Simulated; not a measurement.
# Y2Se6Ag2Ba2, r2SCAN: a self-consistent calculation at fixed positions

Program: an electronic-structure code (development build), plane waves with its own PAW datasets. The cell matches entry 1509225 of the Crystallography Open Database, at 1.001 times its volume per atom.

## Input

Lengths are in Å, energies in eV and positions fractional. Keys for the starting density, mixing and convergence are left out.

```yaml
crystal:
  lattice:
    - [4.24081, 0.0, 0.0]
    - [2.120405, -7.017996, 0.0]
    - [0.0, 0.0, -10.640542]
  atoms:
    - { symbol: "Y", position: [0.0, 0.0, 0.0] }
    - { symbol: "Y", position: [0.0, 0.0, 0.5] }
    - { symbol: Se, position: [0.63717, 0.72566, 0.95087] }
    - { symbol: Se, position: [0.36283, 0.27434, 0.45087] }
    - { symbol: Se, position: [0.36283, 0.27434, 0.04913] }
    - { symbol: Se, position: [0.63717, 0.72566, 0.54913] }
    - { symbol: Ag, position: [0.53155, 0.9369, 0.75] }
    - { symbol: Ag, position: [0.46845, 0.0631, 0.25] }
    - { symbol: Se, position: [0.0787, 0.8426, 0.25] }
    - { symbol: Se, position: [0.9213, 0.1574, 0.75] }
    - { symbol: Ba, position: [0.24967, 0.50066, 0.75] }
    - { symbol: Ba, position: [0.75033, 0.49934, 0.25] }
kpoints:
  mp_grid: { grid: [5, 3, 2], shift: [0.0, 0.5, 0.0] }
magnetization:
  spin_polarized: false
scf:
  occupations: { method: fermi_dirac, width: 0.0249 }
  lower_state_search: "off"
hamiltonian:
  pseudopotentials: { kind: paw }
  xc: r2scan
basis:
  ecutwfc: 500
```

## Result

- Free energy: -67746.6975 eV per cell, -5645.5581 eV per atom (its zero depends on the PAW datasets)
- Energy extrapolated to zero smearing: -67746.6975 eV per cell
- Valence electrons: 176
- k-points at the start of the run: 16
- Spin: not polarised

Electrons near each atom are the smooth valence density's integral over a sphere (radii in Å: Y 1.40, Se 1.40, Ag 1.40, Ba 1.40). The spheres may overlap, only waves up to 11 Å⁻¹ are summed, and the values aren't ionic charges.

| Atom | Electrons |
|---|---|
| Y 1 | 8.73 |
| Y 2 | 8.73 |
| Se 3 | 15.15 |
| Se 4 | 15.15 |
| Se 5 | 15.15 |
| Se 6 | 15.15 |
| Ag 7 | 18.20 |
| Ag 8 | 18.20 |
| Se 9 | 15.24 |
| Se 10 | 15.24 |
| Ba 11 | 7.34 |
| Ba 12 | 7.34 |

Long-wave Fourier components of the smooth valence density, as its integral over the cell times exp(-iG·r), in electrons:

| h k l | d, Å | Re | Im |
|---|---|---|---|
| 0 1 0 | 7.018 | 42.2 | 0.00 |
| 0 1 1 | 5.859 | -6.34 | 0.00 |
| 0 1 -1 | 5.859 | 6.34 | 0.00 |
| 0 0 2 | 5.320 | -12.1 | 0.00 |
| 0 1 2 | 4.240 | -23.9 | 0.00 |
| 0 1 -2 | 4.240 | -23.9 | 0.00 |
| 1 0 0 | 4.060 | -26.6 | 0.00 |
| 1 1 0 | 4.060 | -26.6 | 0.00 |
| 1 0 1 | 3.793 | -19.5 | 0.00 |
| 1 0 -1 | 3.793 | 19.5 | 0.00 |
| 1 1 1 | 3.793 | 19.5 | 0.00 |
| 1 1 -1 | 3.793 | -19.5 | 0.00 |
| 0 2 0 | 3.509 | -14.9 | 0.00 |
| 0 2 1 | 3.333 | 6.54 | 0.00 |

This state isn't known to be the ground state.
